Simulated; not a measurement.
# Sr2Mg2F8, r2SCAN: a self-consistent calculation at fixed positions

Program: an electronic-structure code (development build), plane waves with its own PAW datasets. The cell matches entry 7218677 of the Crystallography Open Database, at 1.031 times its volume per atom.

## Input

Lengths are in Å, energies in eV and positions fractional. Keys for the starting density, mixing and convergence are left out.

```yaml
crystal:
  lattice:
    - [3.97772, 0.0, 0.0]
    - [1.98886, -7.318923, 0.0]
    - [0.0, 0.0, -5.696313]
  atoms:
    - { symbol: Sr, position: [0.34183, 0.31634, 0.95382] }
    - { symbol: Sr, position: [0.65817, 0.68366, 0.45382] }
    - { symbol: Mg, position: [0.9165, 0.167, 0.4052] }
    - { symbol: Mg, position: [0.0835, 0.833, 0.9052] }
    - { symbol: F, position: [0.8398, 0.3204, 0.687] }
    - { symbol: F, position: [0.1602, 0.6796, 0.187] }
    - { symbol: F, position: [0.0327, 0.9346, 0.5709] }
    - { symbol: F, position: [0.9673, 0.0654, 0.0709] }
    - { symbol: F, position: [0.7999, 0.4002, 0.2131] }
    - { symbol: F, position: [0.2001, 0.5998, 0.7131] }
    - { symbol: F, position: [0.4157, 0.1686, 0.387] }
    - { symbol: F, position: [0.5843, 0.8314, 0.887] }
kpoints:
  mp_grid: { grid: [5, 3, 3], shift: [0.0, 0.0, 0.0] }
magnetization:
  spin_polarized: false
scf:
  occupations: { method: fermi_dirac }
  lower_state_search: "off"
hamiltonian:
  pseudopotentials: { kind: paw }
  xc: r2scan
basis:
  ecutwfc: 500
```

## Result

- Free energy: -17466.0630 eV per cell, -1455.5052 eV per atom (its zero depends on the PAW datasets)
- Energy extrapolated to zero smearing: -17466.0630 eV per cell
- Valence electrons: 96
- k-points at the start of the run: 16
- Spin: not polarised

Electrons near each atom are the smooth valence density's integral over a sphere (radii in Å: Sr 1.40, Mg 1.40, F 0.96). The spheres may overlap, only waves up to 11 Å⁻¹ are summed, and the values aren't ionic charges.

| Atom | Electrons |
|---|---|
| Sr 1 | 7.97 |
| Sr 2 | 7.97 |
| Mg 3 | 9.90 |
| Mg 4 | 9.90 |
| F 5 | 6.77 |
| F 6 | 6.77 |
| F 7 | 6.78 |
| F 8 | 6.78 |
| F 9 | 6.77 |
| F 10 | 6.77 |
| F 11 | 6.78 |
| F 12 | 6.78 |

Long-wave Fourier components of the smooth valence density, as its integral over the cell times exp(-iG·r), in electrons:

| h k l | d, Å | Re | Im |
|---|---|---|---|
| 0 1 0 | 7.319 | 4.57 | 0.00 |
| 0 1 1 | 4.495 | -10.6 | 6.70 |
| 0 1 -1 | 4.495 | 10.6 | 6.70 |
| 1 0 0 | 3.838 | 18.8 | 0.00 |
| 1 1 0 | 3.838 | 18.8 | 0.00 |
| 0 2 0 | 3.659 | -17.3 | 0.00 |
| 1 0 1 | 3.183 | 5.33 | -8.69 |
| 1 0 -1 | 3.183 | -5.33 | -8.69 |
| 1 1 1 | 3.183 | -5.33 | 8.69 |
| 1 1 -1 | 3.183 | 5.33 | 8.69 |
| 1 2 0 | 3.083 | -1.50 | 0.00 |
| 1 -1 0 | 3.083 | -1.50 | 0.00 |
| 0 2 1 | 3.079 | -16.5 | 16.0 |
| 0 2 -1 | 3.079 | 16.5 | 16.0 |

This state isn't known to be the ground state.
